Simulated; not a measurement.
# Fe4O4Cl4, r2SCAN: a self-consistent calculation at fixed positions

Program: an electronic-structure code (development build), plane waves with its own PAW datasets. The cell matches entry 1010309 of the Crystallography Open Database, at 0.968 times its volume per atom.

## Input

Lengths are in Å, energies in eV and positions fractional. Keys for the starting density, mixing and convergence are left out.

```yaml
crystal:
  lattice:
    - [3.70914829, 0.0, 3.2640505]
    - [0.0, 7.86339439, 0.0]
    - [3.70914829, 0.0, -3.2640505]
  atoms:
    - { symbol: Fe, position: [0.25, 0.097, 0.75] }
    - { symbol: Fe, position: [0.75, 0.097, 0.25] }
    - { symbol: Fe, position: [0.25, 0.903, 0.25] }
    - { symbol: Fe, position: [0.75, 0.903, 0.75] }
    - { symbol: O, position: [0.0, 0.917, 0.0] }
    - { symbol: O, position: [0.5, 0.917, 0.5] }
    - { symbol: O, position: [0.0, 0.083, 0.5] }
    - { symbol: O, position: [0.5, 0.083, 0.0] }
    - { symbol: Cl, position: [0.0, 0.305, 0.0] }
    - { symbol: Cl, position: [0.5, 0.305, 0.5] }
    - { symbol: Cl, position: [0.0, 0.695, 0.5] }
    - { symbol: Cl, position: [0.5, 0.695, 0.0] }
kpoints:
  mp_grid: { grid: [4, 3, 4], shift: [0.0, 0.0, 0.0] }
magnetization:
  spin_polarized: true
scf:
  occupations: { method: fermi_dirac }
hamiltonian:
  pseudopotentials: { kind: paw }
  xc: r2scan
basis:
  ecutwfc: 500
```

## Result

- Free energy: -24556.8383 eV per cell, -2046.4032 eV per atom (its zero depends on the PAW datasets)
- Energy extrapolated to zero smearing: -24556.8353 eV per cell
- Valence electrons: 116
- k-points at the start of the run: 26 (the crystal's symmetry wasn't imposed)
- Spin: collinear
- Total spin moment of the cell: about 0.0 μB

Electrons near each atom are the smooth valence density's integral over a sphere (radii in Å: Fe 1.40, O 0.95, Cl 1.28). The spheres may overlap, only waves up to 11 Å⁻¹ are summed, and the values aren't ionic charges. The spin moments are the program's own, from other spheres that don't overlap.

| Atom | Electrons | Spin moment, μB |
|---|---|---|
| Fe 1 | 16.05 | -3.61 |
| Fe 2 | 16.05 | 3.61 |
| Fe 3 | 16.05 | 3.61 |
| Fe 4 | 16.05 | -3.61 |
| O 5 | 5.80 | 0.00 |
| O 6 | 5.80 | 0.00 |
| O 7 | 5.80 | 0.00 |
| O 8 | 5.80 | 0.00 |
| Cl 9 | 6.29 | 0.00 |
| Cl 10 | 6.29 | 0.00 |
| Cl 11 | 6.29 | 0.00 |
| Cl 12 | 6.29 | 0.00 |

Long-wave Fourier components of the smooth valence density, as its integral over the cell times exp(-iG·r), in electrons:

| h k l | d, Å | Re | Im |
|---|---|---|---|
| 0 1 0 | 7.863 | 60.2 | 0.00 |
| 0 2 0 | 3.932 | 13.0 | 0.00 |
| 1 1 1 | 3.355 | 0.00 | -32.6 |
| 1 -1 1 | 3.355 | 0.00 | 32.6 |
| 1 1 -1 | 3.015 | 0.00 | 21.2 |
| 1 -1 -1 | 3.015 | 0.00 | -21.2 |
| 1 2 1 | 2.698 | 0.00 | -17.9 |
| 1 -2 1 | 2.698 | 0.00 | 17.9 |
| 0 3 0 | 2.621 | -0.90 | 0.00 |
| 1 2 -1 | 2.511 | 0.00 | 57.8 |
| 1 -2 -1 | 2.511 | 0.00 | -57.8 |
| 2 0 0 | 2.450 | -14.3 | 0.00 |
| 0 0 2 | 2.450 | -14.3 | 0.00 |
| 2 1 0 | 2.339 | -21.4 | 0.00 |

This state isn't known to be the ground state.
